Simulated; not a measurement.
# Ir6C4Mg, r2SCAN: a self-consistent calculation at fixed positions

Program: an electronic-structure code (development build), plane waves with its own PAW datasets. The cell is a known structure type with other elements put in, then strained and with its atoms displaced. It was generated, and needn't be a real material.

## Input

Lengths are in Å, energies in eV and positions fractional. Keys for the starting density, mixing and convergence are left out.

```yaml
crystal:
  lattice:
    - [3.213388, 5.554108, 0.05442]
    - [-3.200456, 5.546642, 0.023219]
    - [0.01562, 0.022441, 3.213154]
  atoms:
    - { symbol: Ir, position: [0.173891, 0.62998, 0.530057] }
    - { symbol: Ir, position: [0.563936, 0.215919, 0.444628] }
    - { symbol: Ir, position: [0.166633, 0.228222, 0.565077] }
    - { symbol: Ir, position: [0.539083, 0.920142, 0.904512] }
    - { symbol: Ir, position: [0.924354, 0.569756, 0.890645] }
    - { symbol: Ir, position: [0.536983, 0.584913, 0.016188] }
    - { symbol: C, position: [0.363148, 0.316855, 0.031167] }
    - { symbol: Mg, position: [0.009812, 0.000542, 0.992337] }
    - { symbol: C, position: [0.764722, 0.416151, 0.5203] }
    - { symbol: C, position: [0.324745, 0.887029, 0.496852] }
    - { symbol: C, position: [0.833625, 0.796942, 0.353825] }
kpoints:
  mp_grid: { grid: [3, 3, 6], shift: [0.0, 0.0, 0.5] }
magnetization:
  spin_polarized: false
scf:
  occupations: { method: fermi_dirac, width: 0.0194 }
  lower_state_search: "off"
hamiltonian:
  pseudopotentials: { kind: paw }
  xc: r2scan
basis:
  ecutwfc: 500
```

## Result

- Free energy: -74606.7592 eV per cell, -6782.4327 eV per atom (its zero depends on the PAW datasets)
- Energy extrapolated to zero smearing: -74606.7576 eV per cell
- Valence electrons: 128
- k-points at the start of the run: 27
- Spin: not polarised

Electrons near each atom are the smooth valence density's integral over a sphere (radii in Å: Ir 1.40, C 1.06, Mg 1.40). The spheres may overlap, only waves up to 11 Å⁻¹ are summed, and the values aren't ionic charges.

| Atom | Electrons |
|---|---|
| Ir 1 | 17.12 |
| Ir 2 | 17.08 |
| Ir 3 | 17.18 |
| Ir 4 | 17.26 |
| Ir 5 | 17.66 |
| Ir 6 | 16.98 |
| C 7 | 4.32 |
| Mg 8 | 9.42 |
| C 9 | 3.94 |
| C 10 | 4.10 |
| C 11 | 4.13 |

Long-wave Fourier components of the smooth valence density, as its integral over the cell times exp(-iG·r), in electrons:

| h k l | d, Å | Re | Im |
|---|---|---|---|
| 1 0 0 | 5.559 | -7.46 | -6.04 |
| 1 1 0 | 5.550 | -14.5 | 3.25 |
| 0 1 0 | 5.548 | -9.55 | 3.21 |
| 0 0 1 | 3.213 | 0.64 | 12.4 |
| 2 1 0 | 3.208 | -2.36 | -0.27 |
| 1 -1 0 | 3.207 | -2.23 | -4.54 |
| 1 2 0 | 3.202 | -0.09 | 0.64 |
| 1 0 1 | 2.800 | -1.68 | 22.5 |
| 1 1 1 | 2.797 | 6.09 | -29.0 |
| 0 1 -1 | 2.782 | 5.16 | 19.7 |
| 2 0 0 | 2.779 | 20.3 | -18.2 |
| 0 1 1 | 2.779 | -2.59 | 16.6 |
| 2 2 0 | 2.775 | 5.94 | 6.90 |
| 0 2 0 | 2.774 | 2.32 | -16.3 |

This state isn't known to be the ground state.
